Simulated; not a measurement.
# Cs2S2O6, r2SCAN: a self-consistent calculation at fixed positions

Program: an electronic-structure code (development build), plane waves with its own PAW datasets. The cell is disordered. It was generated, and needn't be a real material.

## Input

Lengths are in Å, energies in eV and positions fractional. Keys for the starting density, mixing and convergence are left out.

```yaml
crystal:
  lattice:
    - [4.590596, 1.857248, 0.765922]
    - [-0.467554, 6.653828, 1.016016]
    - [-0.039941, 1.382592, 6.50846]
  atoms:
    - { symbol: Cs, position: [0.89288, 0.954694, 0.003675] }
    - { symbol: Cs, position: [0.86441, 0.332606, 0.377579] }
    - { symbol: S, position: [0.496903, 0.79959, 0.455415] }
    - { symbol: S, position: [0.148839, 0.379956, 0.738531] }
    - { symbol: O, position: [0.902543, 0.813227, 0.481948] }
    - { symbol: O, position: [0.406819, 0.588285, 0.102402] }
    - { symbol: O, position: [0.286638, 0.189472, 0.035561] }
    - { symbol: O, position: [0.390709, 0.124592, 0.604267] }
    - { symbol: O, position: [0.471754, 0.696093, 0.796089] }
    - { symbol: O, position: [0.153719, 0.702489, 0.68716] }
kpoints:
  mp_grid: { grid: [4, 3, 3], shift: [0.5, 0.5, 0.0] }
magnetization:
  spin_polarized: false
scf:
  occupations: { method: methfessel_paxton, width: 0.0165 }
  lower_state_search: "off"
hamiltonian:
  pseudopotentials: { kind: paw }
  xc: r2scan
basis:
  ecutwfc: 500
```

## Result

- Free energy: -16575.1784 eV per cell, -1657.5178 eV per atom (its zero depends on the PAW datasets)
- Energy extrapolated to zero smearing: -16575.1785 eV per cell
- Valence electrons: 66
- k-points at the start of the run: 18
- Spin: not polarised

Electrons near each atom are the smooth valence density's integral over a sphere (radii in Å: Cs 1.40, S 1.32, O 0.95). The spheres may overlap, only waves up to 11 Å⁻¹ are summed, and the values aren't ionic charges.

| Atom | Electrons |
|---|---|
| Cs 1 | 6.71 |
| Cs 2 | 6.72 |
| S 3 | 4.89 |
| S 4 | 4.88 |
| O 5 | 5.35 |
| O 6 | 5.26 |
| O 7 | 5.35 |
| O 8 | 5.31 |
| O 9 | 5.27 |
| O 10 | 5.33 |

Long-wave Fourier components of the smooth valence density, as its integral over the cell times exp(-iG·r), in electrons:

| h k l | d, Å | Re | Im |
|---|---|---|---|
| 0 0 1 | 6.181 | -3.53 | 7.14 |
| 0 1 0 | 6.078 | 1.15 | 6.77 |
| 0 1 1 | 5.196 | -5.54 | -3.60 |
| 1 0 0 | 4.705 | -1.46 | -9.42 |
| 1 1 0 | 4.331 | -0.84 | 0.85 |
| 1 1 1 | 4.264 | 2.81 | -2.21 |
| 1 0 1 | 3.981 | 5.89 | -6.90 |
| 0 1 -1 | 3.795 | 3.73 | -3.54 |
| 1 0 -1 | 3.544 | -11.9 | -4.00 |
| 1 -1 0 | 3.312 | 4.94 | 4.89 |
| 0 1 2 | 3.173 | 9.24 | -2.38 |
| 1 2 1 | 3.145 | -0.89 | 10.5 |
| 0 2 1 | 3.131 | 12.6 | -12.2 |
| 1 1 -1 | 3.101 | 7.74 | 2.33 |

This state isn't known to be the ground state.
